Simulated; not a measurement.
# Hf2C, PBE: a self-consistent calculation at fixed positions

Program: an electronic-structure code (development build), plane waves with its own PAW datasets. The cell is a known structure type with other elements put in, at an estimated volume. It was generated, and needn't be a real material.

## Input

Lengths are in Å, energies in eV and positions fractional. Keys for the starting density, mixing and convergence are left out.

```yaml
crystal:
  lattice:
    - [0.0, 2.730319, 2.730319]
    - [2.730319, 0.0, 2.730319]
    - [2.730319, 2.730319, 0.0]
  atoms:
    - { symbol: Hf, position: [0.25, 0.25, 0.25] }
    - { symbol: Hf, position: [0.75, 0.75, 0.75] }
    - { symbol: C, position: [0.0, 0.0, 0.0] }
kpoints:
  mp_grid: { grid: [6, 6, 6], shift: [0.0, 0.0, 0.0] }
magnetization:
  spin_polarized: false
scf:
  occupations: { method: cold, width: 0.2605 }
  lower_state_search: "off"
hamiltonian:
  pseudopotentials: { kind: paw }
  xc: pbe
basis:
  ecutwfc: 420
```

## Result

- Free energy: -31692.7794 eV per cell, -10564.2598 eV per atom (its zero depends on the PAW datasets)
- Energy extrapolated to zero smearing: -31692.7716 eV per cell
- Valence electrons: 56
- k-points at the start of the run: 16
- Spin: not polarised

Electrons near each atom are the smooth valence density's integral over a sphere (radii in Å: Hf 1.40, C 1.06). The spheres may overlap, only waves up to 11 Å⁻¹ are summed, and the values aren't ionic charges.

| Atom | Electrons |
|---|---|
| Hf 1 | 24.66 |
| Hf 2 | 24.66 |
| C 3 | 3.92 |

Long-wave Fourier components of the smooth valence density, as its integral over the cell times exp(-iG·r), in electrons:

| h k l | d, Å | Re | Im |
|---|---|---|---|
| 0 0 1 | 3.153 | 2.53 | 0.00 |
| 0 1 0 | 3.153 | 2.53 | 0.00 |
| 1 0 0 | 3.153 | 2.53 | 0.00 |
| 1 1 1 | 3.153 | 2.53 | 0.00 |
| 0 1 1 | 2.730 | -30.5 | 0.00 |
| 1 0 1 | 2.730 | -30.5 | 0.00 |
| 1 1 0 | 2.730 | -30.5 | 0.00 |
| 0 1 -1 | 1.931 | 24.3 | 0.00 |
| 1 0 -1 | 1.931 | 24.3 | 0.00 |
| 1 1 2 | 1.931 | 24.3 | 0.00 |
| 1 2 1 | 1.931 | 24.3 | 0.00 |
| 1 -1 0 | 1.931 | 24.3 | 0.00 |
| 2 1 1 | 1.931 | 24.3 | 0.00 |
| 0 1 2 | 1.646 | 0.56 | 0.00 |

This state isn't known to be the ground state.
